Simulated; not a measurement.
# Hg2, a composed functional: a self-consistent calculation at fixed positions

Program: an electronic-structure code (development build), plane waves with its own PAW datasets. The system is an isolated atom, molecule or cluster in a periodic box.

## Input

Lengths are in Å, energies in eV and positions fractional. Keys for the starting density, mixing and convergence are left out.

```yaml
crystal:
  lattice:
    - [11.674259, 0.0, 0.0]
    - [0.0, 12.168498, 0.0]
    - [0.0, 0.0, 12.875654]
  atoms:
    - { symbol: Hg, position: [0.613989, 0.852316, 0.859841] }
    - { symbol: Hg, position: [0.474581, 0.735434, 0.930732] }
kpoints:
  mp_grid: { grid: [1, 1, 1], shift: [0.0, 0.0, 0.0] }
magnetization:
  spin_polarized: false
scf:
  occupations: { method: gaussian, width: 0.0543 }
  lower_state_search: "off"
hamiltonian:
  pseudopotentials: { kind: paw }
  xc:
    exchange: { pbe: { weight: 1.0, kappa: 0.939, mu: 0.1585 } }
    correlation: lda
basis:
  ecutwfc: 420
```

## Result

- Free energy: -27616.9677 eV per cell, -13808.4839 eV per atom (its zero depends on the PAW datasets)
- Energy extrapolated to zero smearing: -27616.9677 eV per cell
- Valence electrons: 40
- k-points at the start of the run: 1
- Spin: not polarised

Electrons near each atom are the smooth valence density's integral over a sphere (radii in Å: Hg 1.40). The spheres may overlap, only waves up to 11 Å⁻¹ are summed, and the values aren't ionic charges.

| Atom | Electrons |
|---|---|
| Hg 1 | 18.71 |
| Hg 2 | 18.71 |

Long-wave Fourier components of the smooth valence density, as its integral over the cell times exp(-iG·r), in electrons:

| h k l | d, Å | Re | Im |
|---|---|---|---|
| 0 0 1 | 12.876 | 30.0 | 23.2 |
| 0 1 0 | 12.168 | 9.82 | 34.7 |
| 1 0 0 | 11.674 | -33.6 | 9.59 |
| 0 1 1 | 8.844 | -13.9 | 34.6 |
| 0 1 -1 | 8.844 | 25.1 | 18.6 |
| 1 0 1 | 8.649 | -34.1 | -13.6 |
| 1 0 -1 | 8.649 | -17.5 | 23.8 |
| 1 1 0 | 8.424 | -13.6 | -21.9 |
| 1 -1 0 | 8.424 | 0.10 | 37.3 |
| 1 1 1 | 7.050 | 3.15 | -30.2 |
| 1 1 -1 | 7.050 | -17.4 | -6.53 |
| 1 -1 1 | 7.050 | -21.9 | 28.5 |
| 1 -1 -1 | 7.050 | 21.4 | 27.5 |
| 0 0 2 | 6.438 | 8.13 | 31.2 |

This state isn't known to be the ground state.
